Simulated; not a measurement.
# C6Cu3AlBa2, PBEsol: a self-consistent calculation at fixed positions

Program: an electronic-structure code (development build), plane waves with its own PAW datasets. The cell is a known structure type with other elements put in, at an estimated volume. It was generated, and needn't be a real material.

## Input

Lengths are in Å, energies in eV and positions fractional. Keys for the starting density, mixing and convergence are left out.

```yaml
crystal:
  lattice:
    - [3.7446594, 0.0, 0.0]
    - [0.0, 3.7446594, 0.0]
    - [0.0, 0.0, 11.54730961]
  atoms:
    - { symbol: C, position: [0.0, 0.0, 0.1521] }
    - { symbol: C, position: [0.0, 0.0, 0.8479] }
    - { symbol: Cu, position: [0.0, 0.0, 0.3636] }
    - { symbol: Cu, position: [0.0, 0.0, 0.6364] }
    - { symbol: Al, position: [0.5, 0.5, 0.5] }
    - { symbol: Ba, position: [0.5, 0.5, 0.1957] }
    - { symbol: Ba, position: [0.5, 0.5, 0.8043] }
    - { symbol: Cu, position: [0.0, 0.0, 0.0] }
    - { symbol: C, position: [0.0, 0.5, 0.3816] }
    - { symbol: C, position: [0.5, 0.0, 0.3816] }
    - { symbol: C, position: [0.0, 0.5, 0.6184] }
    - { symbol: C, position: [0.5, 0.0, 0.6184] }
kpoints:
  mp_grid: { grid: [5, 5, 2], shift: [0.0, 0.0, 0.5] }
magnetization:
  spin_polarized: false
scf:
  occupations: { method: fermi_dirac, width: 0.0516 }
  lower_state_search: "off"
hamiltonian:
  pseudopotentials: { kind: paw }
  xc: pbesol
basis:
  ecutwfc: 420
```

## Result

- Free energy: -33479.9506 eV per cell, -2789.9959 eV per atom (its zero depends on the PAW datasets)
- Energy extrapolated to zero smearing: -33479.9221 eV per cell
- Valence electrons: 104
- k-points at the start of the run: 6
- Spin: not polarised

Electrons near each atom are the smooth valence density's integral over a sphere (radii in Å: C 1.06, Cu 1.40, Al 1.40, Ba 1.40). The spheres may overlap, only waves up to 11 Å⁻¹ are summed, and the values aren't ionic charges.

| Atom | Electrons |
|---|---|
| C 1 | 3.66 |
| C 2 | 3.66 |
| Cu 3 | 19.83 |
| Cu 4 | 19.83 |
| Al 5 | 2.37 |
| Ba 6 | 7.54 |
| Ba 7 | 7.54 |
| Cu 8 | 19.37 |
| C 9 | 3.64 |
| C 10 | 3.64 |
| C 11 | 3.64 |
| C 12 | 3.64 |

Long-wave Fourier components of the smooth valence density, as its integral over the cell times exp(-iG·r), in electrons:

| h k l | d, Å | Re | Im |
|---|---|---|---|
| 0 0 1 | 11.547 | -9.13 | 0.00 |
| 0 0 2 | 5.774 | 1.89 | 0.00 |
| 0 0 3 | 3.849 | 34.4 | 0.00 |
| 0 1 0 | 3.745 | 42.4 | 0.00 |
| 1 0 0 | 3.745 | 42.4 | 0.00 |
| 0 1 1 | 3.562 | -3.71 | 0.00 |
| 0 1 -1 | 3.562 | -3.71 | 0.00 |
| 1 0 1 | 3.562 | -3.71 | 0.00 |
| 1 0 -1 | 3.562 | -3.71 | 0.00 |
| 0 1 2 | 3.142 | 14.2 | 0.00 |
| 0 1 -2 | 3.142 | 14.2 | 0.00 |
| 1 0 2 | 3.142 | 14.2 | 0.00 |
| 1 0 -2 | 3.142 | 14.2 | 0.00 |
| 0 0 4 | 2.887 | -23.5 | 0.00 |

This state isn't known to be the ground state.
